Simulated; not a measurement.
# Ga2YCl6Na, a composed functional: a self-consistent calculation at fixed positions

Program: an electronic-structure code (development build), plane waves with its own PAW datasets. The cell is a known structure type with other elements put in, at an estimated volume. It was generated, and needn't be a real material.

## Input

Lengths are in Å, energies in eV and positions fractional. Keys for the starting density, mixing and convergence are left out.

```yaml
crystal:
  lattice:
    - [0.0, 4.954202, 4.954202]
    - [4.954202, 0.0, 4.954202]
    - [4.954202, 4.954202, 0.0]
  atoms:
    - { symbol: Ga, position: [0.25, 0.25, 0.25] }
    - { symbol: Ga, position: [0.75, 0.75, 0.75] }
    - { symbol: "Y", position: [0.0, 0.0, 0.0] }
    - { symbol: Cl, position: [0.7561, 0.2439, 0.2439] }
    - { symbol: Cl, position: [0.2439, 0.7561, 0.2439] }
    - { symbol: Cl, position: [0.2439, 0.7561, 0.7561] }
    - { symbol: Cl, position: [0.7561, 0.2439, 0.7561] }
    - { symbol: Cl, position: [0.2439, 0.2439, 0.7561] }
    - { symbol: Cl, position: [0.7561, 0.7561, 0.2439] }
    - { symbol: Na, position: [0.5, 0.5, 0.5] }
kpoints:
  mp_grid: { grid: [3, 3, 3], shift: [0.0, 0.0, 0.0] }
magnetization:
  spin_polarized: false
scf:
  occupations: { method: fermi_dirac }
  lower_state_search: "off"
hamiltonian:
  pseudopotentials: { kind: paw }
  xc: { exchange: r2scan, correlation: pbe }
basis:
  ecutwfc: 500
```

## Result

- Free energy: -19444.2513 eV per cell, -1944.4251 eV per atom (its zero depends on the PAW datasets)
- Energy extrapolated to zero smearing: -19444.2513 eV per cell
- Valence electrons: 88
- k-points at the start of the run: 4
- Spin: not polarised

Electrons near each atom are the smooth valence density's integral over a sphere (radii in Å: Ga 1.40, Y 1.40, Cl 1.28, Na 1.40). The spheres may overlap, only waves up to 11 Å⁻¹ are summed, and the values aren't ionic charges.

| Atom | Electrons |
|---|---|
| Ga 1 | 11.35 |
| Ga 2 | 11.35 |
| Y 3 | 9.35 |
| Cl 4 | 6.35 |
| Cl 5 | 6.35 |
| Cl 6 | 6.35 |
| Cl 7 | 6.35 |
| Cl 8 | 6.35 |
| Cl 9 | 6.35 |
| Na 10 | 8.58 |

Long-wave Fourier components of the smooth valence density, as its integral over the cell times exp(-iG·r), in electrons:

| h k l | d, Å | Re | Im |
|---|---|---|---|
| 1 1 1 | 5.721 | 1.85 | 0.00 |
| 0 0 1 | 5.721 | 1.85 | 0.00 |
| 0 1 0 | 5.721 | 1.85 | 0.00 |
| 1 0 0 | 5.721 | 1.85 | 0.00 |
| 0 1 1 | 4.954 | 5.05 | 0.00 |
| 1 0 1 | 4.954 | 5.05 | 0.00 |
| 1 1 0 | 4.954 | 5.05 | 0.00 |
| 0 1 -1 | 3.503 | 23.9 | 0.00 |
| 1 0 -1 | 3.503 | 23.9 | 0.00 |
| 1 1 2 | 3.503 | 23.9 | 0.00 |
| 1 2 1 | 3.503 | 23.9 | 0.00 |
| 1 -1 0 | 3.503 | 23.9 | 0.00 |
| 2 1 1 | 3.503 | 23.9 | 0.00 |
| 0 2 1 | 2.987 | -1.69 | 0.00 |

This state isn't known to be the ground state.
